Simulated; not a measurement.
# MoMg2Li2O2, a composed functional: a self-consistent calculation at fixed positions

Program: an electronic-structure code (development build), plane waves with its own PAW datasets. The cell is a known structure type with other elements put in, at an estimated volume. It was generated, and needn't be a real material.

## Input

Lengths are in Å, energies in eV and positions fractional. Keys for the starting density, mixing and convergence are left out.

```yaml
crystal:
  lattice:
    - [2.016413, 3.492525, 0.0]
    - [-2.016413, 3.492525, 0.0]
    - [-2.016413, 1.164172, 7.649859]
  atoms:
    - { symbol: Mo, position: [0.0, 0.0, 0.0] }
    - { symbol: Mg, position: [0.86439, 0.27122, 0.59317] }
    - { symbol: Mg, position: [0.13561, 0.72878, 0.40683] }
    - { symbol: Li, position: [0.42941, 0.14118, 0.28823] }
    - { symbol: Li, position: [0.57059, 0.85882, 0.71177] }
    - { symbol: O, position: [0.7579, 0.4842, 0.2737] }
    - { symbol: O, position: [0.2421, 0.5158, 0.7263] }
kpoints:
  mp_grid: { grid: [5, 5, 3], shift: [0.0, 0.5, 0.5] }
magnetization:
  spin_polarized: false
scf:
  occupations: { method: fermi_dirac, width: 0.0217 }
  lower_state_search: "off"
hamiltonian:
  pseudopotentials: { kind: paw }
  xc: { exchange: r2scan, correlation: pbe }
basis:
  ecutwfc: 500
```

## Result

- Free energy: -10360.2057 eV per cell, -1480.0294 eV per atom (its zero depends on the PAW datasets)
- Energy extrapolated to zero smearing: -10360.2015 eV per cell
- Valence electrons: 52
- k-points at the start of the run: 24
- Spin: not polarised

Electrons near each atom are the smooth valence density's integral over a sphere (radii in Å: Mo 1.40, Mg 1.40, Li 1.40, O 0.95). The spheres may overlap, only waves up to 11 Å⁻¹ are summed, and the values aren't ionic charges.

| Atom | Electrons |
|---|---|
| Mo 1 | 12.06 |
| Mg 2 | 8.93 |
| Mg 3 | 8.93 |
| Li 4 | 2.83 |
| Li 5 | 2.83 |
| O 6 | 5.49 |
| O 7 | 5.49 |

Long-wave Fourier components of the smooth valence density, as its integral over the cell times exp(-iG·r), in electrons:

| h k l | d, Å | Re | Im |
|---|---|---|---|
| 0 0 1 | 7.650 | -5.81 | 0.00 |
| 0 0 2 | 3.825 | 2.15 | 0.00 |
| 1 0 0 | 3.453 | 15.4 | 0.00 |
| 0 1 1 | 3.453 | 15.4 | 0.00 |
| 1 1 0 | 3.453 | 15.4 | 0.00 |
| 1 0 -1 | 3.341 | -0.48 | 0.00 |
| 0 1 0 | 3.341 | -0.49 | 0.00 |
| 1 1 1 | 3.341 | -0.48 | 0.00 |
| 0 1 2 | 2.983 | 2.20 | 0.00 |
| 1 0 1 | 2.983 | 2.18 | 0.00 |
| 1 1 -1 | 2.983 | 2.18 | 0.00 |
| 0 1 -1 | 2.779 | 5.30 | 0.00 |
| 1 0 -2 | 2.779 | 5.29 | 0.00 |
| 1 1 2 | 2.779 | 5.29 | 0.00 |

This state isn't known to be the ground state.
